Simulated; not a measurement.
# Cl2F8Rb2, a composed functional: a self-consistent calculation at fixed positions

Program: an electronic-structure code (development build), plane waves with its own PAW datasets. The cell is a known structure type with other elements put in, at an estimated volume. It was generated, and needn't be a real material. It carries a charge of -2 e.

## Input

Lengths are in Å, energies in eV and positions fractional. Keys for the starting density, mixing and convergence are left out.

```yaml
crystal:
  lattice:
    - [0.0, 6.294986, 0.0]
    - [6.294986, 0.0, 0.0]
    - [3.147493, 3.147493, -5.693835]
  atoms:
    - { symbol: Cl, position: [0.5, 0.0, 0.0] }
    - { symbol: Cl, position: [0.0, 0.5, 0.0] }
    - { symbol: F, position: [0.7652, 0.2652, 0.7676] }
    - { symbol: F, position: [0.2652, 0.4672, 0.7676] }
    - { symbol: F, position: [0.4672, 0.9672, 0.7676] }
    - { symbol: F, position: [0.9672, 0.7652, 0.7676] }
    - { symbol: F, position: [0.7348, 0.5328, 0.2324] }
    - { symbol: F, position: [0.2348, 0.7348, 0.2324] }
    - { symbol: F, position: [0.0328, 0.2348, 0.2324] }
    - { symbol: F, position: [0.5328, 0.0328, 0.2324] }
    - { symbol: Rb, position: [0.0, 0.0, 0.0] }
    - { symbol: Rb, position: [0.5, 0.5, 0.0] }
kpoints:
  mp_grid: { grid: [3, 3, 3], shift: [0.0, 0.0, 0.0] }
magnetization:
  spin_polarized: false
scf:
  occupations: { method: tetrahedron }
  lower_state_search: "off"
hamiltonian:
  pseudopotentials: { kind: paw }
  xc: { exchange: r2scan, correlation: pbe }
total_charge: -2
basis:
  ecutwfc: 500
```

## Result

- Free energy: -15185.8946 eV per cell, -1265.4912 eV per atom (its zero depends on the PAW datasets)
- Valence electrons: 90
- k-points at the start of the run: 6
- Spin: not polarised

Electrons near each atom are the smooth valence density's integral over a sphere (radii in Å: Cl 1.28, F 0.96, Rb 1.40). The spheres may overlap, only waves up to 11 Å⁻¹ are summed, and the values aren't ionic charges.

| Atom | Electrons |
|---|---|
| Cl 1 | 6.60 |
| Cl 2 | 6.60 |
| F 3 | 6.74 |
| F 4 | 6.74 |
| F 5 | 6.74 |
| F 6 | 6.74 |
| F 7 | 6.74 |
| F 8 | 6.74 |
| F 9 | 6.74 |
| F 10 | 6.74 |
| Rb 11 | 7.57 |
| Rb 12 | 7.57 |

Long-wave Fourier components of the smooth valence density, as the integral over the cell of the density times exp(-iG·r), in electrons:

| h k l | d, Å | Re | Im |
|---|---|---|---|
| 0 0 1 | 5.694 | 30.8 | 0.00 |
| 1 1 1 | 4.451 | -15.6 | 0.00 |
| 1 -1 0 | 4.451 | -15.6 | 0.00 |
| 1 1 0 | 3.507 | 0.32 | 0.00 |
| 1 1 2 | 3.507 | 0.32 | 0.00 |
| 1 -1 1 | 3.507 | 0.32 | 0.00 |
| 1 -1 -1 | 3.507 | 0.32 | 0.00 |
| 0 2 1 | 3.147 | 2.28 | 0.00 |
| 2 0 1 | 3.147 | 2.28 | 0.00 |
| 0 0 2 | 2.847 | -27.5 | 0.00 |
| 0 2 0 | 2.755 | 11.8 | 0.00 |
| 0 2 2 | 2.755 | 11.8 | 0.00 |
| 2 0 0 | 2.755 | 11.8 | 0.00 |
| 2 0 2 | 2.755 | 11.8 | 0.00 |

This state isn't known to be the ground state.
